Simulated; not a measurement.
# Zr2H2Br2, a composed functional: a self-consistent calculation at fixed positions

Program: an electronic-structure code (development build), plane waves with its own PAW datasets. The cell is a known structure type with other elements put in, at an estimated volume. It was generated, and needn't be a real material.

## Input

Lengths are in Å, energies in eV and positions fractional. Keys for the starting density, mixing and convergence are left out.

```yaml
crystal:
  lattice:
    - [3.728828, 0.0, 0.0]
    - [0.0, 3.728828, 0.0]
    - [0.0, 0.0, 7.646127]
  atoms:
    - { symbol: Zr, position: [0.0, 0.5, 0.14] }
    - { symbol: Zr, position: [0.5, 0.0, 0.86] }
    - { symbol: H, position: [0.0, 0.0, 0.0] }
    - { symbol: H, position: [0.5, 0.5, 0.0] }
    - { symbol: Br, position: [0.0, 0.5, 0.67] }
    - { symbol: Br, position: [0.5, 0.0, 0.33] }
kpoints:
  mp_grid: { grid: [5, 5, 3], shift: [0.0, 0.0, 0.0] }
magnetization:
  spin_polarized: false
scf:
  occupations: { method: cold, width: 0.0105 }
  lower_state_search: "off"
hamiltonian:
  pseudopotentials: { kind: paw }
  xc: { exchange: slater, correlation: none }
basis:
  ecutwfc: 420
```

## Result

- Free energy: -13200.9242 eV per cell, -2200.1540 eV per atom (its zero depends on the PAW datasets)
- Energy extrapolated to zero smearing: -13200.9242 eV per cell
- Valence electrons: 40
- k-points at the start of the run: 12
- Spin: not polarised

Electrons near each atom are the smooth valence density's integral over a sphere (radii in Å: Zr 1.40, H 0.66, Br 1.40). The spheres may overlap, only waves up to 11 Å⁻¹ are summed, and the values aren't ionic charges.

| Atom | Electrons |
|---|---|
| Zr 1 | 9.95 |
| Zr 2 | 9.95 |
| H 3 | 0.67 |
| H 4 | 0.67 |
| Br 5 | 6.01 |
| Br 6 | 6.01 |

Long-wave Fourier components of the smooth valence density, as the integral over the cell of the density times exp(-iG·r), in electrons:

| h k l | d, Å | Re | Im |
|---|---|---|---|
| 0 0 1 | 7.646 | 9.44 | 0.00 |
| 0 0 2 | 3.823 | -5.19 | 0.00 |
| 0 1 1 | 3.352 | 0.00 | 4.22 |
| 0 1 -1 | 3.352 | 0.00 | -4.22 |
| 1 0 1 | 3.352 | 0.00 | -4.22 |
| 1 0 -1 | 3.352 | 0.00 | 4.22 |
| 0 1 2 | 2.669 | 0.00 | 13.6 |
| 0 1 -2 | 2.669 | 0.00 | -13.6 |
| 1 0 2 | 2.669 | 0.00 | -13.6 |
| 1 0 -2 | 2.669 | 0.00 | 13.6 |
| 1 1 0 | 2.637 | -13.0 | 0.00 |
| 1 -1 0 | 2.637 | -13.0 | 0.00 |
| 0 0 3 | 2.549 | -3.30 | 0.00 |
| 1 1 1 | 2.493 | -3.02 | 0.00 |

This state isn't known to be the ground state.
